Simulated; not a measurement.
# Br6La2, PBE with spin-orbit coupling: a self-consistent calculation at fixed positions

Program: an electronic-structure code (development build), plane waves with its own PAW datasets. The cell is strained, with displaced atoms. It was generated, and needn't be a real material.

## Input

Lengths are in Å, energies in eV and positions fractional. Keys for the starting density, mixing and convergence are left out.

```yaml
crystal:
  lattice:
    - [7.940873, 0.031705, -0.015894]
    - [-3.942979, 6.937667, -0.000442]
    - [-0.009004, -0.005488, 4.528311]
  atoms:
    - { symbol: Br, position: [0.394883, 0.296976, 0.230775] }
    - { symbol: Br, position: [0.045768, 0.35678, 0.713052] }
    - { symbol: Br, position: [0.681937, 0.082664, 0.247679] }
    - { symbol: Br, position: [0.592923, 0.692387, 0.749933] }
    - { symbol: Br, position: [0.92841, 0.627545, 0.282153] }
    - { symbol: Br, position: [0.314264, 0.930274, 0.737281] }
    - { symbol: La, position: [0.344566, 0.661719, 0.277114] }
    - { symbol: La, position: [0.646836, 0.332694, 0.739939] }
kpoints:
  mp_grid: { grid: [3, 3, 4], shift: [0.0, 0.0, 0.5] }
magnetization:
  noncollinear: true
  spin_orbit: true
scf:
  occupations: { method: fermi_dirac, width: 0.0481 }
hamiltonian:
  pseudopotentials: { kind: paw_fr }
  xc: pbe
basis:
  ecutwfc: 420
```

## Result

- Free energy: -29227.5877 eV per cell, -3653.4485 eV per atom (its zero depends on the PAW datasets)
- Energy extrapolated to zero smearing: -29227.5877 eV per cell
- Valence electrons: 64
- k-points at the start of the run: 18
- Spin: spinor wavefunctions, with every site's spin moment under 0.01 μB

Electrons near each atom are the smooth valence density's integral over a sphere (radii in Å: Br 1.40, La 1.40). The spheres may overlap, only waves up to 11 Å⁻¹ are summed, and the values aren't ionic charges.

| Atom | Electrons |
|---|---|
| Br 1 | 6.16 |
| Br 2 | 6.09 |
| Br 3 | 6.13 |
| Br 4 | 6.17 |
| Br 5 | 6.09 |
| Br 6 | 6.12 |
| La 7 | 8.09 |
| La 8 | 8.12 |

Long-wave Fourier components of the smooth valence density, as its integral over the cell times exp(-iG·r), in electrons:

| h k l | d, Å | Re | Im |
|---|---|---|---|
| 0 1 0 | 6.953 | -9.89 | -1.14 |
| 1 0 0 | 6.919 | -13.3 | 0.22 |
| 1 -1 0 | 6.872 | -10.6 | -0.66 |
| 0 0 1 | 4.528 | -3.38 | 0.08 |
| 1 1 0 | 4.017 | 2.21 | -0.66 |
| 1 -2 0 | 3.990 | 1.55 | -0.87 |
| 2 -1 0 | 3.970 | 0.91 | -0.09 |
| 0 1 -1 | 3.799 | -2.47 | -1.31 |
| 1 0 -1 | 3.797 | 2.04 | 0.66 |
| 0 1 1 | 3.790 | 5.37 | -0.69 |
| 1 -1 -1 | 3.785 | -1.12 | -0.76 |
| 1 0 1 | 3.781 | -4.36 | 0.28 |
| 1 -1 1 | 3.777 | 4.59 | -0.57 |
| 0 2 0 | 3.477 | -7.03 | -0.94 |

This state isn't known to be the ground state.
